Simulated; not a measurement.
# I2Am2O2, a composed functional: a self-consistent calculation at fixed positions

Program: an electronic-structure code (development build), plane waves with its own PAW datasets. The cell matches entry 4031506 of the Crystallography Open Database, at 1.012 times its volume per atom. It carries a charge of -1 e.

## Input

Lengths are in Å, energies in eV and positions fractional. Keys for the starting density, mixing and convergence are left out.

```yaml
crystal:
  lattice:
    - [4.027112, 0.0, 0.0]
    - [0.0, 4.027112, 0.0]
    - [0.0, 0.0, 9.240972]
  atoms:
    - { symbol: I, position: [0.25, 0.25, 0.649] }
    - { symbol: I, position: [0.75, 0.75, 0.351] }
    - { symbol: Am, position: [0.25, 0.25, 0.206], spin: 6.0 }
    - { symbol: Am, position: [0.75, 0.75, 0.794], spin: 6.0 }
    - { symbol: O, position: [0.75, 0.25, 0.0] }
    - { symbol: O, position: [0.25, 0.75, 0.0] }
kpoints:
  mp_grid: { grid: [3, 3, 1], shift: [0, 0, 0] }
magnetization:
  spin_polarized: true
scf:
  occupations: { method: fermi_dirac }
hamiltonian:
  pseudopotentials: { kind: paw }
  xc:
    exchange: pbe
    correlation: pbe
    exx: { coeff: 0.288, omega: 0.334 }
total_charge: -1
basis:
  ecutwfc: 420
```

## Result

The hybrid ran on the mesh above. Its free energy and density were then corrected to a 5×5×2 mesh, by adding the change that a PBE run showed between the two meshes.

- Free energy: -47389.0694 eV per cell, -7898.1782 eV per atom (its zero depends on the PAW datasets)
- Valence electrons: 81
- k-points at the start of the run: 3
- Spin: collinear
- Total spin moment of the cell: about 13.0 μB

Electrons near each atom are the smooth valence density's integral over a sphere (radii in Å: I 1.40, Am 1.40, O 0.95). The spheres may overlap, only waves up to 11 Å⁻¹ are summed, and the values aren't ionic charges. The spin moments are the program's own, from other spheres that don't overlap.

| Atom | Electrons | Spin moment, μB |
|---|---|---|
| I 1 | 15.31 | -0.01 |
| I 2 | 15.31 | -0.01 |
| Am 3 | 14.48 | 6.42 |
| Am 4 | 14.48 | 6.42 |
| O 5 | 5.46 | -0.56 |
| O 6 | 5.46 | -0.56 |

Long-wave Fourier components of the smooth valence density, as the integral over the cell of the density times exp(-iG·r), in electrons:

| h k l | d, Å | Re | Im |
|---|---|---|---|
| 0 0 1 | 9.241 | 1.54 | 0.00 |
| 0 0 2 | 4.620 | -18.0 | 0.00 |
| 0 1 1 | 3.692 | -1.40 | 0.00 |
| 0 1 -1 | 3.692 | 1.40 | 0.00 |
| 1 0 1 | 3.692 | -1.40 | 0.00 |
| 1 0 -1 | 3.692 | 1.40 | 0.00 |
| 0 0 3 | 3.080 | 15.7 | 0.00 |
| 0 1 2 | 3.036 | -28.8 | 0.00 |
| 0 1 -2 | 3.036 | 28.8 | 0.00 |
| 1 0 2 | 3.036 | -28.8 | 0.00 |
| 1 0 -2 | 3.036 | 28.8 | 0.00 |
| 1 1 0 | 2.848 | -27.3 | 0.00 |
| 1 -1 0 | 2.848 | 27.3 | 0.00 |
| 1 1 1 | 2.721 | 15.1 | 0.00 |

This state isn't known to be the ground state. The atoms' spin moments are those before the correction to the finer mesh. An open f shell has many self-consistent states, and a run often ends in a higher one.
